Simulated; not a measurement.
# Au2Se4Ho2, r2SCAN: a self-consistent calculation at fixed positions

Program: an electronic-structure code (development build), plane waves with its own PAW datasets. The cell is a known structure type with other elements put in, at an estimated volume. It was generated, and needn't be a real material.

## Input

Lengths are in Å, energies in eV and positions fractional. Keys for the starting density, mixing and convergence are left out.

```yaml
crystal:
  lattice:
    - [7.40164091, 0.0, 0.0]
    - [0.0, 7.40164091, 0.0]
    - [0.0, 0.0, 3.52344654]
  atoms:
    - { symbol: Au, position: [0.5, 0.0, 0.0] }
    - { symbol: Au, position: [0.0, 0.5, 0.0] }
    - { symbol: Se, position: [0.347, 0.1528, 0.5] }
    - { symbol: Se, position: [0.8472, 0.347, 0.5] }
    - { symbol: Se, position: [0.653, 0.8472, 0.5] }
    - { symbol: Se, position: [0.1528, 0.653, 0.5] }
    - { symbol: Ho, position: [0.0, 0.0, 0.0], spin: 4.0 }
    - { symbol: Ho, position: [0.5, 0.5, 0.0], spin: -4.0 }
kpoints:
  mp_grid: { grid: [3, 3, 5], shift: [0.0, 0.0, 0.0] }
magnetization:
  spin_polarized: true
scf:
  occupations: { method: fermi_dirac }
hamiltonian:
  pseudopotentials: { kind: paw }
  xc: r2scan
basis:
  ecutwfc: 500
```

## Result

- Free energy: -70908.7997 eV per cell, -8863.6000 eV per atom (its zero depends on the PAW datasets)
- Energy extrapolated to zero smearing: -70908.6979 eV per cell
- Valence electrons: 144
- k-points at the start of the run: 23 (the crystal's symmetry wasn't imposed)
- Spin: collinear
- Total spin moment of the cell: about 0.0 μB

Electrons near each atom are the smooth valence density's integral over a sphere (radii in Å: Au 1.40, Se 1.40, Ho 1.40). The spheres may overlap, only waves up to 11 Å⁻¹ are summed, and the values aren't ionic charges. The spin moments are the program's own, from other spheres that don't overlap.

| Atom | Electrons | Spin moment, μB |
|---|---|---|
| Au 1 | 18.26 | 0.00 |
| Au 2 | 18.26 | 0.00 |
| Se 3 | 15.31 | 0.00 |
| Se 4 | 15.31 | 0.00 |
| Se 5 | 15.31 | 0.00 |
| Se 6 | 15.31 | 0.00 |
| Ho 7 | 18.79 | 3.36 |
| Ho 8 | 18.79 | -3.36 |

Long-wave Fourier components of the smooth valence density, as its integral over the cell times exp(-iG·r), in electrons:

| h k l | d, Å | Re | Im |
|---|---|---|---|
| 0 1 0 | 7.402 | 0.03 | 0.00 |
| 1 0 0 | 7.402 | 0.03 | 0.00 |
| 1 1 0 | 5.234 | -15.1 | 0.00 |
| 1 -1 0 | 5.234 | -15.1 | 0.00 |
| 0 2 0 | 3.701 | 40.9 | 0.00 |
| 2 0 0 | 3.701 | 40.9 | 0.00 |
| 0 0 1 | 3.523 | 8.14 | 0.00 |
| 1 2 0 | 3.310 | -35.6 | 0.00 |
| 1 -2 0 | 3.310 | 35.5 | 0.00 |
| 2 1 0 | 3.310 | 35.5 | 0.00 |
| 2 -1 0 | 3.310 | -35.6 | 0.00 |
| 0 1 1 | 3.181 | -0.02 | 0.00 |
| 0 1 -1 | 3.181 | -0.02 | 0.00 |
| 1 0 1 | 3.181 | -0.02 | 0.00 |

This state isn't known to be the ground state. An open f shell has many self-consistent states, and a run often ends in a higher one.
